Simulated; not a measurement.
# Pt2Se4Zn2Mg2Sb2, a composed functional: a self-consistent calculation at fixed positions

Program: an electronic-structure code (development build), plane waves with its own PAW datasets. The cell is a stack of two films. It was generated, and needn't be a real material.

## Input

Lengths are in Å, energies in eV and positions fractional. Keys for the starting density, mixing and convergence are left out.

```yaml
crystal:
  lattice:
    - [4.151174, 0.012811, -0.005527]
    - [-2.064493, 3.606965, 0.019001]
    - [-0.023557, 0.079918, 17.663961]
  atoms:
    - { symbol: Pt, position: [0.637861, 0.095607, 0.1087] }
    - { symbol: Pt, position: [0.5546, 0.969043, 0.34476] }
    - { symbol: Se, position: [0.972701, 0.711258, 0.165046] }
    - { symbol: Se, position: [0.875456, 0.667027, 0.409164] }
    - { symbol: Se, position: [0.240444, 0.294587, 0.057602] }
    - { symbol: Se, position: [0.258433, 0.429032, 0.30752] }
    - { symbol: Zn, position: [0.791454, 0.901412, 0.609953] }
    - { symbol: Zn, position: [0.457455, 0.171665, 0.876574] }
    - { symbol: Mg, position: [0.441482, 0.220722, 0.673519] }
    - { symbol: Mg, position: [0.125971, 0.504274, 0.9397] }
    - { symbol: Sb, position: [0.108834, 0.574938, 0.549446] }
    - { symbol: Sb, position: [0.814783, 0.852408, 0.798045] }
kpoints:
  mp_grid: { grid: [5, 5, 1], shift: [0.0, 0.0, 0.0] }
magnetization:
  spin_polarized: false
scf:
  occupations: { method: fermi_dirac }
  lower_state_search: "off"
hamiltonian:
  pseudopotentials: { kind: paw }
  xc: { exchange: r2scan, correlation: pbe }
basis:
  ecutwfc: 500
```

## Result

- Free energy: -70478.5183 eV per cell, -5873.2099 eV per atom (its zero depends on the PAW datasets)
- Energy extrapolated to zero smearing: -70478.4320 eV per cell
- Valence electrons: 174
- k-points at the start of the run: 13
- Spin: not polarised

Electrons near each atom are the smooth valence density's integral over a sphere (radii in Å: Pt 1.40, Se 1.40, Zn 1.40, Mg 1.40, Sb 1.40). The spheres may overlap, only waves up to 11 Å⁻¹ are summed, and the values aren't ionic charges.

| Atom | Electrons |
|---|---|
| Pt 1 | 17.13 |
| Pt 2 | 17.32 |
| Se 3 | 15.03 |
| Se 4 | 15.05 |
| Se 5 | 15.37 |
| Se 6 | 15.58 |
| Zn 7 | 11.52 |
| Zn 8 | 11.35 |
| Mg 9 | 8.84 |
| Mg 10 | 8.99 |
| Sb 11 | 13.18 |
| Sb 12 | 13.09 |

Long-wave Fourier components of the smooth valence density, as its integral over the cell times exp(-iG·r), in electrons:

| h k l | d, Å | Re | Im |
|---|---|---|---|
| 0 0 1 | 17.663 | 2.02 | -21.6 |
| 0 0 2 | 8.832 | -0.20 | -1.58 |
| 0 0 3 | 5.888 | 7.58 | -11.1 |
| 0 0 4 | 4.416 | -49.2 | -29.3 |
| 0 1 0 | 3.613 | 2.37 | 3.39 |
| 1 0 0 | 3.609 | 4.11 | 1.56 |
| 1 -1 0 | 3.590 | -2.50 | -0.02 |
| 0 1 1 | 3.546 | 9.27 | -17.1 |
| 1 0 1 | 3.538 | -12.3 | -13.8 |
| 1 0 -1 | 3.535 | -0.06 | -9.13 |
| 0 1 -1 | 3.534 | 1.39 | -36.4 |
| 0 0 5 | 3.533 | -6.94 | 17.0 |
| 1 -1 -1 | 3.523 | -4.49 | -15.9 |
| 1 -1 1 | 3.513 | 8.12 | 13.3 |

This state isn't known to be the ground state.
